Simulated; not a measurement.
# O8S2Ni2, r2SCAN: a self-consistent calculation at fixed positions

Program: an electronic-structure code (development build), plane waves with its own PAW datasets. The cell is a known structure type with other elements put in, at an estimated volume. It was generated, and needn't be a real material.

## Input

Lengths are in Å, energies in eV and positions fractional. Keys for the starting density, mixing and convergence are left out.

```yaml
crystal:
  lattice:
    - [2.60196296, 3.89620637, 0.0]
    - [2.60196296, -3.89620637, 0.0]
    - [0.0, 0.0, -6.11360241]
  atoms:
    - { symbol: O, position: [0.718, 0.772, 0.75] }
    - { symbol: O, position: [0.282, 0.228, 0.25] }
    - { symbol: O, position: [0.772, 0.718, 0.25] }
    - { symbol: O, position: [0.228, 0.282, 0.75] }
    - { symbol: O, position: [0.243, 0.757, 0.978] }
    - { symbol: O, position: [0.757, 0.243, 0.478] }
    - { symbol: O, position: [0.757, 0.243, 0.022] }
    - { symbol: O, position: [0.243, 0.757, 0.522] }
    - { symbol: S, position: [0.354, 0.646, 0.75] }
    - { symbol: S, position: [0.646, 0.354, 0.25] }
    - { symbol: Ni, position: [0.0, 0.0, 0.0] }
    - { symbol: Ni, position: [0.0, 0.0, 0.5] }
kpoints:
  mp_grid: { grid: [4, 4, 3], shift: [0.5, 0.5, 0.0] }
magnetization:
  spin_polarized: false
scf:
  occupations: { method: fermi_dirac }
  lower_state_search: "off"
hamiltonian:
  pseudopotentials: { kind: paw }
  xc: r2scan
basis:
  ecutwfc: 500
```

## Result

- Free energy: -18041.0142 eV per cell, -1503.4179 eV per atom (its zero depends on the PAW datasets)
- Energy extrapolated to zero smearing: -18040.9115 eV per cell
- Valence electrons: 96
- k-points at the start of the run: 12
- Spin: not polarised

Electrons near each atom are the smooth valence density's integral over a sphere (radii in Å: O 0.95, S 1.32, Ni 1.38). The spheres may overlap, only waves up to 11 Å⁻¹ are summed, and the values aren't ionic charges.

| Atom | Electrons |
|---|---|
| O 1 | 5.85 |
| O 2 | 5.85 |
| O 3 | 5.85 |
| O 4 | 5.85 |
| O 5 | 5.75 |
| O 6 | 5.75 |
| O 7 | 5.75 |
| O 8 | 5.75 |
| S 9 | 7.89 |
| S 10 | 7.89 |
| Ni 11 | 18.10 |
| Ni 12 | 18.10 |

Long-wave Fourier components of the smooth valence density, as its integral over the cell times exp(-iG·r), in electrons:

| h k l | d, Å | Re | Im |
|---|---|---|---|
| 0 1 0 | 4.328 | 26.6 | 0.00 |
| 1 0 0 | 4.328 | 26.6 | 0.00 |
| 1 -1 0 | 3.896 | 26.8 | 0.00 |
| 0 1 1 | 3.532 | -7.20 | 0.00 |
| 0 1 -1 | 3.532 | 7.20 | 0.00 |
| 1 0 1 | 3.532 | 7.20 | 0.00 |
| 1 0 -1 | 3.532 | -7.20 | 0.00 |
| 1 -1 1 | 3.286 | -10.8 | 0.00 |
| 1 -1 -1 | 3.286 | 10.8 | 0.00 |
| 0 0 2 | 3.057 | 22.1 | 0.00 |
| 1 1 0 | 2.602 | 28.1 | 0.00 |
| 0 1 2 | 2.497 | 27.6 | 0.00 |
| 0 1 -2 | 2.497 | 27.6 | 0.00 |
| 1 0 2 | 2.497 | 27.6 | 0.00 |

This state isn't known to be the ground state.
